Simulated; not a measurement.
# I4C2H4, r2SCAN: a self-consistent calculation at fixed positions

Program: an electronic-structure code (development build), plane waves with its own PAW datasets. The cell is disordered. It was generated, and needn't be a real material.

## Input

Lengths are in Å, energies in eV and positions fractional. Keys for the starting density, mixing and convergence are left out.

```yaml
crystal:
  lattice:
    - [7.041327, -0.205278, 1.214613]
    - [0.559077, 6.39549, 1.851462]
    - [0.756616, -0.059822, 5.755974]
  atoms:
    - { symbol: I, position: [0.347803, 0.492337, 0.829812] }
    - { symbol: I, position: [0.204373, 0.935955, 0.131333] }
    - { symbol: I, position: [0.681574, 0.04444, 0.320595] }
    - { symbol: I, position: [0.834819, 0.668509, 0.923132] }
    - { symbol: C, position: [0.820216, 0.220633, 0.735784] }
    - { symbol: C, position: [0.091547, 0.480765, 0.444065] }
    - { symbol: H, position: [0.57749, 1.5e-05, 0.829581] }
    - { symbol: H, position: [0.525963, 0.442535, 0.348908] }
    - { symbol: H, position: [0.334606, 0.26146, 0.312975] }
    - { symbol: H, position: [0.684736, 0.610093, 0.438421] }
kpoints:
  mp_grid: { grid: [3, 3, 4], shift: [0.0, 0.0, 0.5] }
magnetization:
  spin_polarized: false
scf:
  occupations: { method: cold, width: 0.05 }
  lower_state_search: "off"
hamiltonian:
  pseudopotentials: { kind: paw }
  xc: r2scan
basis:
  ecutwfc: 500
```

## Result

- Free energy: -30656.7081 eV per cell, -3065.6708 eV per atom (its zero depends on the PAW datasets)
- Energy extrapolated to zero smearing: -30656.7090 eV per cell
- Valence electrons: 80
- k-points at the start of the run: 18
- Spin: not polarised

Electrons near each atom are the smooth valence density's integral over a sphere (radii in Å: I 1.40, C 1.06, H 0.66). The spheres may overlap, only waves up to 11 Å⁻¹ are summed, and the values aren't ionic charges.

| Atom | Electrons |
|---|---|
| I 1 | 14.85 |
| I 2 | 14.90 |
| I 3 | 14.86 |
| I 4 | 14.89 |
| C 5 | 2.81 |
| C 6 | 2.81 |
| H 7 | 0.40 |
| H 8 | 0.39 |
| H 9 | 0.41 |
| H 10 | 0.39 |

Long-wave Fourier components of the smooth valence density, as its integral over the cell times exp(-iG·r), in electrons:

| h k l | d, Å | Re | Im |
|---|---|---|---|
| 1 0 0 | 6.824 | -1.08 | 1.68 |
| 0 1 0 | 6.421 | 2.47 | 9.59 |
| 0 0 1 | 5.355 | 18.3 | -3.08 |
| 1 0 1 | 4.942 | 7.36 | -8.55 |
| 0 1 1 | 4.762 | -7.53 | -16.6 |
| 1 1 0 | 4.728 | -0.25 | 15.2 |
| 1 -1 0 | 4.626 | 1.27 | -1.26 |
| 1 1 1 | 4.510 | -4.27 | -8.54 |
| 1 0 -1 | 3.733 | 2.94 | -6.56 |
| 0 1 -1 | 3.672 | -2.65 | 42.1 |
| 1 -1 1 | 3.509 | 5.74 | -3.28 |
| 1 -1 -1 | 3.493 | 16.8 | -30.0 |
| 2 0 0 | 3.412 | -26.0 | 4.79 |
| 2 0 1 | 3.334 | -37.2 | 20.9 |

This state isn't known to be the ground state.
